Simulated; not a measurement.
# Cu2N6Nb2F2, PBEsol: a self-consistent calculation at fixed positions

Program: an electronic-structure code (development build), plane waves with its own PAW datasets. The cell is a known structure type with other elements put in, then strained and with its atoms displaced. It was generated, and needn't be a real material.

## Input

Lengths are in Å, energies in eV and positions fractional. Keys for the starting density, mixing and convergence are left out.

```yaml
crystal:
  lattice:
    - [3.658137, 5.434232, 0.003316]
    - [-3.696442, 5.437392, 0.000677]
    - [0.31911, 0.415842, 3.712832]
  atoms:
    - { symbol: Cu, position: [0.654245, 0.807161, 0.293104] }
    - { symbol: Cu, position: [0.3591, 0.191188, 0.7042] }
    - { symbol: "N", position: [0.298718, 0.494818, 0.715215] }
    - { symbol: "N", position: [0.693165, 0.506194, 0.283451] }
    - { symbol: "N", position: [0.398109, 0.884079, 0.679905] }
    - { symbol: "N", position: [0.606547, 0.106475, 0.31788] }
    - { symbol: Nb, position: [0.164973, 0.784116, 0.743047] }
    - { symbol: Nb, position: [0.832458, 0.211441, 0.266466] }
    - { symbol: "N", position: [0.079384, 0.860746, 0.256553] }
    - { symbol: "N", position: [0.921387, 0.145581, 0.748593] }
    - { symbol: F, position: [0.843037, 0.761176, 0.831916] }
    - { symbol: F, position: [0.153278, 0.245863, 0.171112] }
kpoints:
  mp_grid: { grid: [3, 3, 5], shift: [0.0, 0.5, 0.0] }
magnetization:
  spin_polarized: false
scf:
  occupations: { method: methfessel_paxton, width: 0.0233 }
  lower_state_search: "off"
hamiltonian:
  pseudopotentials: { kind: paw }
  xc: pbesol
basis:
  ecutwfc: 420
```

## Result

- Free energy: -26032.8093 eV per cell, -2169.4008 eV per atom (its zero depends on the PAW datasets)
- Energy extrapolated to zero smearing: -26032.8091 eV per cell
- Valence electrons: 108
- k-points at the start of the run: 23
- Spin: not polarised

Electrons near each atom are the smooth valence density's integral over a sphere (radii in Å: Cu 1.40, N 1.02, Nb 1.40, F 0.96). The spheres may overlap, only waves up to 11 Å⁻¹ are summed, and the values aren't ionic charges.

| Atom | Electrons |
|---|---|
| Cu 1 | 19.13 |
| Cu 2 | 19.01 |
| N 3 | 4.83 |
| N 4 | 4.77 |
| N 5 | 4.81 |
| N 6 | 4.90 |
| Nb 7 | 12.63 |
| Nb 8 | 12.62 |
| N 9 | 4.88 |
| N 10 | 4.86 |
| F 11 | 6.69 |
| F 12 | 6.67 |

Long-wave Fourier components of the smooth valence density, as its integral over the cell times exp(-iG·r), in electrons:

| h k l | d, Å | Re | Im |
|---|---|---|---|
| 0 1 0 | 6.103 | 21.4 | 0.23 |
| 1 0 0 | 6.026 | -4.99 | 1.04 |
| 1 1 0 | 5.402 | -14.9 | 1.60 |
| 0 0 1 | 3.713 | -9.16 | -0.14 |
| 1 -1 0 | 3.663 | 11.3 | 0.10 |
| 1 0 1 | 3.368 | 45.4 | -0.99 |
| 1 2 0 | 3.249 | -7.27 | 0.32 |
| 1 1 1 | 3.233 | -13.0 | 0.11 |
| 2 1 0 | 3.215 | 33.3 | -1.48 |
| 0 1 -1 | 3.184 | -8.19 | 0.65 |
| 0 1 1 | 3.159 | 0.74 | 0.40 |
| 0 2 0 | 3.051 | -38.2 | -0.02 |
| 2 0 0 | 3.013 | -18.7 | 0.11 |
| 1 0 -1 | 2.988 | -22.6 | 0.59 |

This state isn't known to be the ground state.
